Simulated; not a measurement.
# Ni4Cl8, PBE: a self-consistent calculation at fixed positions

Program: an electronic-structure code (development build), plane waves with its own PAW datasets. The cell is strained, with displaced atoms. It was generated, and needn't be a real material.

## Input

Lengths are in Å, energies in eV and positions fractional. Keys for the starting density, mixing and convergence are left out.

```yaml
crystal:
  lattice:
    - [6.95916, -0.271819, -0.091373]
    - [-3.714983, 6.103065, 0.049136]
    - [3.481969, -2.121642, 6.040924]
  atoms:
    - { symbol: Ni, position: [0.975986, 0.996998, 0.996554] }
    - { symbol: Ni, position: [0.98983, 0.498823, 0.979754] }
    - { symbol: Ni, position: [0.496421, 0.000594, 0.994293] }
    - { symbol: Ni, position: [0.506596, 0.541159, 0.022637] }
    - { symbol: Cl, position: [0.219741, 0.217291, 0.80423] }
    - { symbol: Cl, position: [0.258605, 0.746444, 0.746907] }
    - { symbol: Cl, position: [0.709423, 0.242934, 0.80449] }
    - { symbol: Cl, position: [0.769408, 0.765363, 0.751374] }
    - { symbol: Cl, position: [0.225372, 0.256124, 0.297739] }
    - { symbol: Cl, position: [0.273038, 0.745363, 0.207791] }
    - { symbol: Cl, position: [0.753105, 0.208128, 0.204008] }
    - { symbol: Cl, position: [0.710617, 0.728272, 0.2676] }
kpoints:
  mp_grid: { grid: [3, 3, 3], shift: [0.0, 0.5, 0.0] }
magnetization:
  spin_polarized: false
scf:
  occupations: { method: fermi_dirac }
  lower_state_search: "off"
hamiltonian:
  pseudopotentials: { kind: paw }
  xc: pbe
basis:
  ecutwfc: 420
```

## Result

- Free energy: -31998.4433 eV per cell, -2666.5369 eV per atom (its zero depends on the PAW datasets)
- Energy extrapolated to zero smearing: -31998.0643 eV per cell
- Valence electrons: 128
- k-points at the start of the run: 14
- Spin: not polarised

Electrons near each atom are the smooth valence density's integral over a sphere (radii in Å: Ni 1.38, Cl 1.28). The spheres may overlap, only waves up to 11 Å⁻¹ are summed, and the values aren't ionic charges.

| Atom | Electrons |
|---|---|
| Ni 1 | 17.70 |
| Ni 2 | 17.28 |
| Ni 3 | 17.59 |
| Ni 4 | 17.38 |
| Cl 5 | 6.29 |
| Cl 6 | 6.16 |
| Cl 7 | 6.28 |
| Cl 8 | 6.22 |
| Cl 9 | 6.09 |
| Cl 10 | 6.22 |
| Cl 11 | 6.24 |
| Cl 12 | 6.17 |

Long-wave Fourier components of the smooth valence density, as its integral over the cell times exp(-iG·r), in electrons:

| h k l | d, Å | Re | Im |
|---|---|---|---|
| 0 0 1 | 6.086 | 70.5 | 0.69 |
| 1 -1 1 | 5.841 | -0.01 | -0.66 |
| 0 1 0 | 5.660 | 2.71 | 4.50 |
| 1 0 0 | 5.564 | -1.39 | 3.57 |
| 1 -1 0 | 5.191 | -0.03 | 7.50 |
| 0 1 -1 | 4.988 | 1.60 | -1.02 |
| 1 0 1 | 4.850 | -0.42 | 10.2 |
| 1 -1 2 | 3.639 | 0.76 | 1.49 |
| 1 0 -1 | 3.626 | -0.57 | -0.28 |
| 0 1 1 | 3.622 | 1.61 | 3.81 |
| 1 -2 1 | 3.568 | 1.26 | 2.56 |
| 2 -1 1 | 3.471 | -0.52 | 3.09 |
| 1 1 0 | 3.335 | -0.54 | -4.18 |
| 1 -1 -1 | 3.180 | -7.63 | 7.70 |

This state isn't known to be the ground state.
